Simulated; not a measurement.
# P8Ba2In4, PBE: a self-consistent calculation at fixed positions

Program: an electronic-structure code (development build), plane waves with its own PAW datasets. The cell is a known structure type with other elements put in, then strained and with its atoms displaced. It was generated, and needn't be a real material.

## Input

Lengths are in Å, energies in eV and positions fractional. Keys for the starting density, mixing and convergence are left out.

```yaml
crystal:
  lattice:
    - [3.094049, 5.297073, -0.004576]
    - [3.04971, -5.271357, 0.070545]
    - [-0.11387, 0.075205, -10.618159]
  atoms:
    - { symbol: P, position: [0.665601, 0.815271, 0.002251] }
    - { symbol: P, position: [0.338819, 0.191876, 0.003313] }
    - { symbol: P, position: [0.811913, 0.671845, 0.506862] }
    - { symbol: P, position: [0.19226, 0.342749, 0.505333] }
    - { symbol: Ba, position: [0.496567, 0.490367, 0.747427] }
    - { symbol: Ba, position: [0.499133, 0.497848, 0.249576] }
    - { symbol: P, position: [0.499014, 0.996867, 0.679274] }
    - { symbol: P, position: [0.998566, 0.503522, 0.822894] }
    - { symbol: P, position: [0.492901, 0.990288, 0.316499] }
    - { symbol: P, position: [0.986272, 0.496125, 0.17436] }
    - { symbol: In, position: [0.239758, 0.773295, 0.0025] }
    - { symbol: In, position: [0.767783, 0.25606, 0.002535] }
    - { symbol: In, position: [0.775484, 0.24053, 0.502959] }
    - { symbol: In, position: [0.24093, 0.773005, 0.499668] }
kpoints:
  mp_grid: { grid: [4, 4, 2], shift: [0.5, 0.5, 0.0] }
magnetization:
  spin_polarized: false
scf:
  occupations: { method: fermi_dirac }
  lower_state_search: "off"
hamiltonian:
  pseudopotentials: { kind: paw }
  xc: pbe
basis:
  ecutwfc: 420
```

## Result

- Free energy: -40331.4939 eV per cell, -2880.8210 eV per atom (its zero depends on the PAW datasets)
- Energy extrapolated to zero smearing: -40331.2844 eV per cell
- Valence electrons: 112
- k-points at the start of the run: 16
- Spin: not polarised

Electrons near each atom are the smooth valence density's integral over a sphere (radii in Å: P 1.39, Ba 1.40, In 1.40). The spheres may overlap, only waves up to 11 Å⁻¹ are summed, and the values aren't ionic charges.

| Atom | Electrons |
|---|---|
| P 1 | 4.38 |
| P 2 | 4.52 |
| P 3 | 4.42 |
| P 4 | 4.51 |
| Ba 5 | 7.46 |
| Ba 6 | 7.45 |
| P 7 | 4.42 |
| P 8 | 4.41 |
| P 9 | 4.36 |
| P 10 | 4.52 |
| In 11 | 11.84 |
| In 12 | 11.91 |
| In 13 | 11.78 |
| In 14 | 11.83 |

Long-wave Fourier components of the smooth valence density, as its integral over the cell times exp(-iG·r), in electrons:

| h k l | d, Å | Re | Im |
|---|---|---|---|
| 0 0 1 | 10.616 | 0.18 | -0.01 |
| 1 0 0 | 5.330 | -10.6 | -0.17 |
| 0 0 2 | 5.308 | 34.2 | -2.30 |
| 0 1 0 | 5.291 | -11.2 | -0.31 |
| 1 -1 0 | 5.284 | -33.7 | -1.61 |
| 1 0 -1 | 4.786 | -0.41 | 0.15 |
| 0 1 -1 | 4.785 | -1.16 | -0.13 |
| 1 -1 1 | 4.757 | -0.55 | -1.59 |
| 1 0 1 | 4.742 | -0.49 | 0.60 |
| 1 -1 -1 | 4.703 | -0.64 | -2.08 |
| 0 1 1 | 4.687 | -0.30 | -0.57 |
| 0 1 -2 | 3.796 | 12.2 | -0.15 |
| 1 0 -2 | 3.783 | 12.1 | -0.17 |
| 1 -1 2 | 3.772 | -32.1 | -0.15 |

This state isn't known to be the ground state.
